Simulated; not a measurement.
# TmCr3, HSE06: a self-consistent calculation at fixed positions

Program: an electronic-structure code (development build), plane waves with its own PAW datasets. The cell is a known structure type with other elements put in, at an estimated volume. It was generated, and needn't be a real material.

## Input

Lengths are in Å, energies in eV and positions fractional. Keys for the starting density, mixing and convergence are left out.

```yaml
crystal:
  lattice:
    - [3.96038323, 0.0, 0.0]
    - [0.0, 3.96038323, 0.0]
    - [0.0, 0.0, 3.96038323]
  atoms:
    - { symbol: Tm, position: [0.0, 0.0, 0.0], spin: 2.0 }
    - { symbol: Cr, position: [0.0, 0.5, 0.5], spin: -3.0 }
    - { symbol: Cr, position: [0.5, 0.0, 0.5], spin: 3.0 }
    - { symbol: Cr, position: [0.5, 0.5, 0.0], spin: -3.0 }
kpoints:
  mp_grid: { grid: [3, 3, 3], shift: [0, 0, 0] }
magnetization:
  spin_polarized: true
scf:
  occupations: { method: methfessel_paxton, width: 0.1126 }
hamiltonian:
  pseudopotentials: { kind: paw }
  xc: hse06
basis:
  ecutwfc: 420
```

## Result

The hybrid ran on the mesh above. Its free energy and density were then corrected to a 5×5×5 mesh, by adding the change that a PBE run showed between the two meshes.

- Free energy: -23038.5300 eV per cell, -5759.6325 eV per atom (its zero depends on the PAW datasets)
- Valence electrons: 65
- Spin: collinear
- Total spin moment of the cell: about -1.5 μB

Electrons near each atom are the smooth valence density's integral over a sphere (radii in Å: Tm 1.40, Cr 1.40). The spheres may overlap, only waves up to 11 Å⁻¹ are summed, and the values aren't ionic charges. The spin moments are the program's own, from other spheres that don't overlap.

| Atom | Electrons | Spin moment, μB |
|---|---|---|
| Tm 1 | 21.11 | 2.06 |
| Cr 2 | 13.43 | -3.53 |
| Cr 3 | 13.45 | 3.75 |
| Cr 4 | 13.43 | -3.53 |

Long-wave Fourier components of the smooth valence density, as its integral over the cell times exp(-iG·r), in electrons:

| h k l | d, Å | Re | Im |
|---|---|---|---|
| 0 0 1 | 3.960 | 7.00 | 0.00 |
| 0 1 0 | 3.960 | 6.97 | 0.00 |
| 1 0 0 | 3.960 | 7.00 | 0.00 |
| 0 1 1 | 2.800 | 5.92 | 0.00 |
| 0 1 -1 | 2.800 | 5.93 | 0.00 |
| 1 0 1 | 2.800 | 6.02 | 0.00 |
| 1 0 -1 | 2.800 | 5.98 | 0.00 |
| 1 1 0 | 2.800 | 5.92 | 0.00 |
| 1 -1 0 | 2.800 | 5.93 | 0.00 |
| 1 1 1 | 2.287 | 35.5 | 0.00 |
| 1 1 -1 | 2.287 | 35.5 | 0.00 |
| 1 -1 1 | 2.287 | 35.5 | 0.00 |
| 1 -1 -1 | 2.287 | 35.5 | 0.00 |
| 0 0 2 | 1.980 | 31.1 | 0.00 |

This state isn't known to be the ground state. A hybrid can settle in a wrong state on a partly filled d or f shell, so these values are doubtful.
